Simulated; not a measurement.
# H16N8Na8Ge, r2SCAN: a self-consistent calculation at fixed positions

Program: an electronic-structure code (development build), plane waves with its own PAW datasets. The cell is a crystal's, with a point defect. It was generated, and needn't be a real material.

## Input

Lengths are in Å, energies in eV and positions fractional. Keys for the starting density, mixing and convergence are left out.

```yaml
crystal:
  lattice:
    - [-4.593699, -5.125581, 8.00185]
    - [4.601495, 0.21885, 4.147188]
    - [0.188333, 5.305237, 4.221981]
  atoms:
    - { symbol: H, position: [0.157348, 0.257884, 0.052772] }
    - { symbol: H, position: [0.665582, 0.755367, 0.55474] }
    - { symbol: H, position: [0.146168, 0.067012, 0.253548] }
    - { symbol: H, position: [0.638584, 0.58485, 0.750735] }
    - { symbol: H, position: [0.291969, 0.379656, 0.400159] }
    - { symbol: H, position: [0.800544, 0.880206, 0.900054] }
    - { symbol: H, position: [0.394212, 0.299753, 0.26695] }
    - { symbol: H, position: [0.898914, 0.80036, 0.775798] }
    - { symbol: H, position: [0.208975, 0.634893, 0.818757] }
    - { symbol: H, position: [0.696664, 0.133404, 0.32225] }
    - { symbol: H, position: [0.228233, 0.805454, 0.597272] }
    - { symbol: H, position: [0.726495, 0.315193, 0.101349] }
    - { symbol: H, position: [0.08599, 0.508219, 0.452518] }
    - { symbol: H, position: [0.579512, 0.001748, 0.964039] }
    - { symbol: H, position: [0.478752, 0.064552, 0.094916] }
    - { symbol: H, position: [0.986148, 0.562551, 0.60936] }
    - { symbol: "N", position: [0.113425, 0.139449, 0.118622] }
    - { symbol: "N", position: [0.61728, 0.612933, 0.62779] }
    - { symbol: "N", position: [0.39014, 0.376128, 0.379028] }
    - { symbol: "N", position: [0.883923, 0.875552, 0.881676] }
    - { symbol: "N", position: [0.257582, 0.766494, 0.747083] }
    - { symbol: "N", position: [0.754531, 0.253867, 0.268318] }
    - { symbol: "N", position: [0.481945, 0.990802, 0.000539] }
    - { symbol: "N", position: [0.984285, 0.497217, 0.485869] }
    - { symbol: Na, position: [0.427022, 0.411415, 0.72299] }
    - { symbol: Na, position: [0.922254, 0.937137, 0.212169] }
    - { symbol: Na, position: [0.081959, 0.069435, 0.784091] }
    - { symbol: Na, position: [0.572126, 0.576673, 0.287685] }
    - { symbol: Na, position: [0.442912, 0.933224, 0.673916] }
    - { symbol: Na, position: [0.944579, 0.449672, 0.176081] }
    - { symbol: Na, position: [0.291569, 0.799935, 0.105386] }
    - { symbol: Na, position: [0.805263, 0.309702, 0.589682] }
    - { symbol: Ge, position: [0.719826, 0.73519, 0.827622] }
kpoints:
  mp_grid: { grid: [2, 4, 3], shift: [0.5, 0.0, 0.5] }
magnetization:
  spin_polarized: false
scf:
  occupations: { method: fermi_dirac }
  lower_state_search: "off"
hamiltonian:
  pseudopotentials: { kind: paw }
  xc: r2scan
total_charge: 1
basis:
  ecutwfc: 500
```

## Result

- Free energy: -19549.9857 eV per cell, -592.4238 eV per atom (its zero depends on the PAW datasets)
- Energy extrapolated to zero smearing: -19549.8965 eV per cell
- Valence electrons: 141
- k-points at the start of the run: 12
- Spin: not polarised

Electrons near each atom are the smooth valence density's integral over a sphere (radii in Å: H 0.66, N 1.02, Na 1.40, Ge 1.40). The spheres may overlap, only waves up to 11 Å⁻¹ are summed, and the values aren't ionic charges.

| Atom | Electrons |
|---|---|
| H 1 | 1.35 |
| H 2 | 1.05 |
| H 3 | 1.28 |
| H 4 | 1.55 |
| H 5 | 0.95 |
| H 6 | 1.37 |
| H 7 | 0.90 |
| H 8 | 0.99 |
| H 9 | 1.12 |
| H 10 | 1.08 |
| H 11 | 1.03 |
| H 12 | 0.90 |
| H 13 | 0.86 |
| H 14 | 0.94 |
| H 15 | 1.14 |
| H 16 | 0.86 |
| N 17 | 5.57 |
| N 18 | 5.50 |
| N 19 | 5.17 |
| N 20 | 5.42 |
| N 21 | 5.34 |
| N 22 | 5.22 |
| N 23 | 5.29 |
| N 24 | 5.10 |
| Na 25 | 8.31 |
| Na 26 | 8.32 |
| Na 27 | 8.29 |
| Na 28 | 8.37 |
| Na 29 | 8.38 |
| Na 30 | 8.39 |
| Na 31 | 8.30 |
| Na 32 | 8.35 |
| Ge 33 | 13.01 |

Long-wave Fourier components of the smooth valence density, as its integral over the cell times exp(-iG·r), in electrons:

| h k l | d, Å | Re | Im |
|---|---|---|---|
| 1 0 0 | 10.406 | -2.32 | 12.4 |
| 0 0 1 | 6.006 | 5.32 | 10.0 |
| 0 1 1 | 5.465 | 7.47 | 23.4 |
| 0 1 0 | 5.429 | -1.29 | 11.7 |
| 1 0 1 | 5.208 | 6.86 | -16.8 |
| 2 0 0 | 5.203 | 6.21 | 14.5 |
| 1 0 -1 | 5.196 | 7.93 | 7.55 |
| 1 1 1 | 5.169 | -2.57 | -11.1 |
| 1 1 0 | 5.133 | 6.27 | -22.9 |
| 1 -1 -1 | 4.564 | 5.97 | -10.2 |
| 1 -1 0 | 4.547 | 11.1 | -0.57 |
| 2 1 1 | 4.088 | 10.9 | 1.14 |
| 2 1 0 | 4.067 | 4.22 | -10.9 |
| 2 0 1 | 3.938 | -0.42 | -12.0 |

This state isn't known to be the ground state.
